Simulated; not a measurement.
# Co2Si2Dy, PBE: a self-consistent calculation at fixed positions

Program: an electronic-structure code (development build), plane waves with its own PAW datasets. The cell is a known structure type with other elements put in, at an estimated volume. It was generated, and needn't be a real material.

## Input

Lengths are in Å, energies in eV and positions fractional. Keys for the starting density, mixing and convergence are left out.

```yaml
crystal:
  lattice:
    - [0.0, 3.86572, 0.0]
    - [3.86572, 0.0, 0.0]
    - [1.93286, 1.93286, -5.034459]
  atoms:
    - { symbol: Co, position: [0.75, 0.25, 0.5] }
    - { symbol: Co, position: [0.25, 0.75, 0.5] }
    - { symbol: Si, position: [0.375, 0.375, 0.25] }
    - { symbol: Si, position: [0.625, 0.625, 0.75] }
    - { symbol: Dy, position: [0.0, 0.0, 0.0] }
kpoints:
  mp_grid: { grid: [5, 5, 4], shift: [0.0, 0.0, 0.5] }
magnetization:
  spin_polarized: false
scf:
  occupations: { method: cold, width: 0.142 }
  lower_state_search: "off"
hamiltonian:
  pseudopotentials: { kind: paw }
  xc: pbe
basis:
  ecutwfc: 420
```

## Result

- Free energy: -22129.0146 eV per cell, -4425.8029 eV per atom (its zero depends on the PAW datasets)
- Energy extrapolated to zero smearing: -22128.9937 eV per cell
- Valence electrons: 62
- k-points at the start of the run: 30
- Spin: not polarised

Electrons near each atom are the smooth valence density's integral over a sphere (radii in Å: Co 1.39, Si 1.40, Dy 1.40). The spheres may overlap, only waves up to 11 Å⁻¹ are summed, and the values aren't ionic charges.

| Atom | Electrons |
|---|---|
| Co 1 | 17.05 |
| Co 2 | 17.05 |
| Si 3 | 3.79 |
| Si 4 | 3.79 |
| Dy 5 | 17.98 |

Long-wave Fourier components of the smooth valence density, as its integral over the cell times exp(-iG·r), in electrons:

| h k l | d, Å | Re | Im |
|---|---|---|---|
| 0 0 1 | 5.035 | -13.8 | 0.00 |
| 0 1 0 | 3.609 | 11.9 | 0.00 |
| 0 1 1 | 3.609 | 11.9 | 0.00 |
| 1 0 0 | 3.609 | 11.9 | 0.00 |
| 1 0 1 | 3.609 | 11.9 | 0.00 |
| 1 1 1 | 2.733 | -10.6 | 0.00 |
| 1 -1 0 | 2.733 | -10.6 | 0.00 |
| 0 1 2 | 2.534 | 11.9 | 0.00 |
| 0 1 -1 | 2.534 | 11.9 | 0.00 |
| 1 0 2 | 2.534 | 11.9 | 0.00 |
| 1 0 -1 | 2.534 | 11.9 | 0.00 |
| 0 0 2 | 2.517 | 32.4 | 0.00 |
| 1 1 0 | 2.402 | 32.5 | 0.00 |
| 1 1 2 | 2.402 | 32.5 | 0.00 |

This state isn't known to be the ground state.
